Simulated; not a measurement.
# Na4N8P4, PBE: a self-consistent calculation at fixed positions

Program: an electronic-structure code (development build), plane waves with its own PAW datasets. The cell is disordered. It was generated, and needn't be a real material.

## Input

Lengths are in Å, energies in eV and positions fractional. Keys for the starting density, mixing and convergence are left out.

```yaml
crystal:
  lattice:
    - [4.745104, -0.355879, -1.433833]
    - [0.618096, 6.408497, -0.089745]
    - [-0.119083, -0.473765, 5.680259]
  atoms:
    - { symbol: Na, position: [0.033102, 0.864035, 0.126746] }
    - { symbol: Na, position: [0.361054, 0.76905, 0.786002] }
    - { symbol: Na, position: [0.21684, 0.342246, 0.791862] }
    - { symbol: Na, position: [0.427017, 0.259582, 0.309813] }
    - { symbol: "N", position: [0.031298, 0.487695, 0.329256] }
    - { symbol: "N", position: [0.484303, 0.852921, 0.398017] }
    - { symbol: "N", position: [0.653229, 0.533702, 0.630215] }
    - { symbol: "N", position: [0.354133, 0.608661, 0.405627] }
    - { symbol: "N", position: [0.268529, 0.039672, 0.537135] }
    - { symbol: "N", position: [0.65186, 0.283766, 0.726955] }
    - { symbol: "N", position: [0.983321, 0.218604, 0.037859] }
    - { symbol: "N", position: [0.886861, 0.081019, 0.747713] }
    - { symbol: P, position: [0.842954, 0.498873, 0.977154] }
    - { symbol: P, position: [0.944676, 0.199094, 0.362051] }
    - { symbol: P, position: [0.661547, 0.616523, 0.264211] }
    - { symbol: P, position: [0.617594, 0.102345, 0.96923] }
kpoints:
  mp_grid: { grid: [4, 3, 4], shift: [0.5, 0.5, 0.0] }
magnetization:
  spin_polarized: false
scf:
  occupations: { method: fermi_dirac }
  lower_state_search: "off"
hamiltonian:
  pseudopotentials: { kind: paw }
  xc: pbe
basis:
  ecutwfc: 420
```

## Result

- Free energy: -12017.7081 eV per cell, -751.1068 eV per atom (its zero depends on the PAW datasets)
- Energy extrapolated to zero smearing: -12017.6221 eV per cell
- Valence electrons: 96
- k-points at the start of the run: 24
- Spin: not polarised

Electrons near each atom are the smooth valence density's integral over a sphere (radii in Å: Na 1.40, N 1.02, P 1.39). The spheres may overlap, only waves up to 11 Å⁻¹ are summed, and the values aren't ionic charges.

| Atom | Electrons |
|---|---|
| Na 1 | 8.75 |
| Na 2 | 8.57 |
| Na 3 | 8.80 |
| Na 4 | 8.96 |
| N 5 | 4.94 |
| N 6 | 4.65 |
| N 7 | 4.77 |
| N 8 | 4.83 |
| N 9 | 4.67 |
| N 10 | 4.92 |
| N 11 | 5.07 |
| N 12 | 4.62 |
| P 13 | 5.66 |
| P 14 | 5.16 |
| P 15 | 5.31 |
| P 16 | 5.17 |

Long-wave Fourier components of the smooth valence density, as the integral over the cell of the density times exp(-iG·r), in electrons:

| h k l | d, Å | Re | Im |
|---|---|---|---|
| 0 1 0 | 6.407 | -2.37 | -9.41 |
| 0 0 1 | 5.411 | -2.13 | 0.14 |
| 1 0 0 | 4.739 | -2.67 | -8.33 |
| 0 1 -1 | 4.344 | 0.18 | -0.51 |
| 1 0 -1 | 4.255 | 13.3 | 10.1 |
| 0 1 1 | 3.952 | 7.29 | -1.14 |
| 1 -1 0 | 3.820 | 0.68 | 2.01 |
| 1 1 0 | 3.800 | 6.44 | -6.22 |
| 1 1 -1 | 3.665 | -4.40 | -0.05 |
| 1 -1 -1 | 3.435 | 9.69 | 4.49 |
| 0 2 0 | 3.204 | -11.0 | 5.15 |
| 1 0 1 | 3.129 | 13.8 | -0.19 |
| 0 2 -1 | 2.880 | -5.25 | 7.49 |
| 1 -1 1 | 2.880 | -9.55 | -2.01 |

This state isn't known to be the ground state.
